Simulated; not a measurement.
# LuFe2O4, PBE +U: a self-consistent calculation at fixed positions

Program: an electronic-structure code (development build), plane waves with its own PAW datasets. The cell is strained, with displaced atoms. It was generated, and needn't be a real material.

## Input

Lengths are in Å, energies in eV and positions fractional. Keys for the starting density, mixing and convergence are left out.

```yaml
crystal:
  lattice:
    - [3.441376, 0.066842, 0.03519]
    - [-1.662801, 3.054361, 0.00335]
    - [0.047596, -1.999284, 8.663905]
  atoms:
    - { symbol: Lu, position: [0.032771, 0.007702, 0.993138] }
    - { symbol: Fe, position: [0.267454, 0.425303, 0.643311] }
    - { symbol: Fe, position: [0.845802, 0.56157, 0.340444] }
    - { symbol: O, position: [0.098713, 0.247536, 0.389426] }
    - { symbol: O, position: [0.854583, 0.761352, 0.643346] }
    - { symbol: O, position: [0.28255, 0.571211, 0.868298] }
    - { symbol: O, position: [0.722637, 0.416548, 0.118234] }
kpoints:
  mp_grid: { grid: [6, 6, 2], shift: [0.5, 0.5, 0.0] }
magnetization:
  spin_polarized: true
scf:
  occupations: { method: fermi_dirac }
hamiltonian:
  pseudopotentials: { kind: paw }
  xc: pbe
  hubbard:
    projectors: all-electron-ortho-atomic
    sites: [{ species: Fe, l: d, u_eff: 5.18 }]
basis:
  ecutwfc: 420
```

## Result

- Free energy: -25962.4161 eV per cell, -3708.9166 eV per atom (its zero depends on the PAW datasets)
- Energy extrapolated to zero smearing: -25962.4089 eV per cell
- Valence electrons: 81
- k-points at the start of the run: 36
- Spin: collinear
- Total spin moment of the cell: about 1.0 μB

Electrons near each atom are the smooth valence density's integral over a sphere (radii in Å: Lu 1.40, Fe 1.40, O 0.95). The spheres may overlap, only waves up to 11 Å⁻¹ are summed, and the values aren't ionic charges. The spin moments are the program's own, from other spheres that don't overlap.

| Atom | Electrons | Spin moment, μB |
|---|---|---|
| Lu 1 | 22.98 | 0.00 |
| Fe 2 | 15.59 | 3.71 |
| Fe 3 | 15.80 | -3.10 |
| O 4 | 5.72 | 0.00 |
| O 5 | 5.71 | 0.27 |
| O 6 | 5.74 | 0.12 |
| O 7 | 5.73 | -0.01 |

Long-wave Fourier components of the smooth valence density, as its integral over the cell times exp(-iG·r), in electrons:

| h k l | d, Å | Re | Im |
|---|---|---|---|
| 0 0 1 | 8.676 | 6.14 | 1.21 |
| 0 0 2 | 4.338 | 11.5 | 1.15 |
| 0 1 -1 | 3.060 | 25.2 | -1.36 |
| 1 0 0 | 3.042 | 27.0 | -4.28 |
| 0 1 0 | 3.011 | -11.0 | -1.92 |
| 1 0 -1 | 2.957 | -10.0 | 4.33 |
| 1 -1 0 | 2.934 | 24.2 | -3.13 |
| 0 0 3 | 2.892 | 37.4 | 2.51 |
| 1 -1 1 | 2.890 | -10.1 | 5.03 |
| 1 0 1 | 2.790 | 25.7 | -7.19 |
| 0 1 -2 | 2.774 | 26.6 | -4.69 |
| 1 -1 -1 | 2.681 | 24.9 | -12.1 |
| 0 1 1 | 2.670 | 19.9 | 1.82 |
| 1 0 -2 | 2.607 | 17.0 | -13.4 |

This state isn't known to be the ground state.
